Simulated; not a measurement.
# KScS2, r2SCAN: a self-consistent calculation at fixed positions

Program: an electronic-structure code (development build), plane waves with its own PAW datasets. The cell is disordered. It was generated, and needn't be a real material.

## Input

Lengths are in Å, energies in eV and positions fractional. Keys for the starting density, mixing and convergence are left out.

```yaml
crystal:
  lattice:
    - [4.109502, 0.495816, -0.751724]
    - [-0.190335, 4.72495, 0.934631]
    - [1.044268, -1.07443, 4.929113]
  atoms:
    - { symbol: K, position: [0.691288, 0.129837, 0.890792] }
    - { symbol: Sc, position: [0.96309, 0.716771, 0.379706] }
    - { symbol: S, position: [0.172003, 0.577462, 0.875689] }
    - { symbol: S, position: [0.320223, 0.210593, 0.393687] }
kpoints:
  mp_grid: { grid: [4, 4, 4], shift: [0.0, 0.5, 0.5] }
magnetization:
  spin_polarized: false
scf:
  occupations: { method: fermi_dirac, width: 0.0122 }
  lower_state_search: "off"
hamiltonian:
  pseudopotentials: { kind: paw }
  xc: r2scan
basis:
  ecutwfc: 500
```

## Result

- Free energy: -5499.0357 eV per cell, -1374.7589 eV per atom (its zero depends on the PAW datasets)
- Energy extrapolated to zero smearing: -5499.0357 eV per cell
- Valence electrons: 32
- k-points at the start of the run: 32
- Spin: not polarised

Electrons near each atom are the smooth valence density's integral over a sphere (radii in Å: K 1.40, Sc 1.40, S 1.32). The spheres may overlap, only waves up to 11 Å⁻¹ are summed, and the values aren't ionic charges.

| Atom | Electrons |
|---|---|
| K 1 | 7.90 |
| Sc 2 | 9.13 |
| S 3 | 5.24 |
| S 4 | 5.22 |

Long-wave Fourier components of the smooth valence density, as its integral over the cell times exp(-iG·r), in electrons:

| h k l | d, Å | Re | Im |
|---|---|---|---|
| 0 0 1 | 5.150 | -0.93 | -0.85 |
| 0 1 0 | 4.814 | 0.15 | 0.77 |
| 1 0 0 | 4.203 | 5.51 | 0.27 |
| 0 1 -1 | 3.565 | -2.83 | -5.24 |
| 0 1 1 | 3.470 | 5.38 | -3.55 |
| 1 0 1 | 3.262 | -6.24 | -0.73 |
| 1 0 -1 | 3.251 | -2.11 | 6.96 |
| 1 1 0 | 3.235 | -3.41 | 14.4 |
| 1 -1 0 | 3.102 | -4.99 | -4.82 |
| 1 1 -1 | 2.759 | 5.36 | -3.64 |
| 1 1 1 | 2.720 | 4.65 | 4.83 |
| 1 -1 1 | 2.681 | -12.4 | 2.40 |
| 1 -1 -1 | 2.634 | 0.83 | 11.9 |
| 0 0 2 | 2.575 | 1.62 | 13.3 |

This state isn't known to be the ground state.
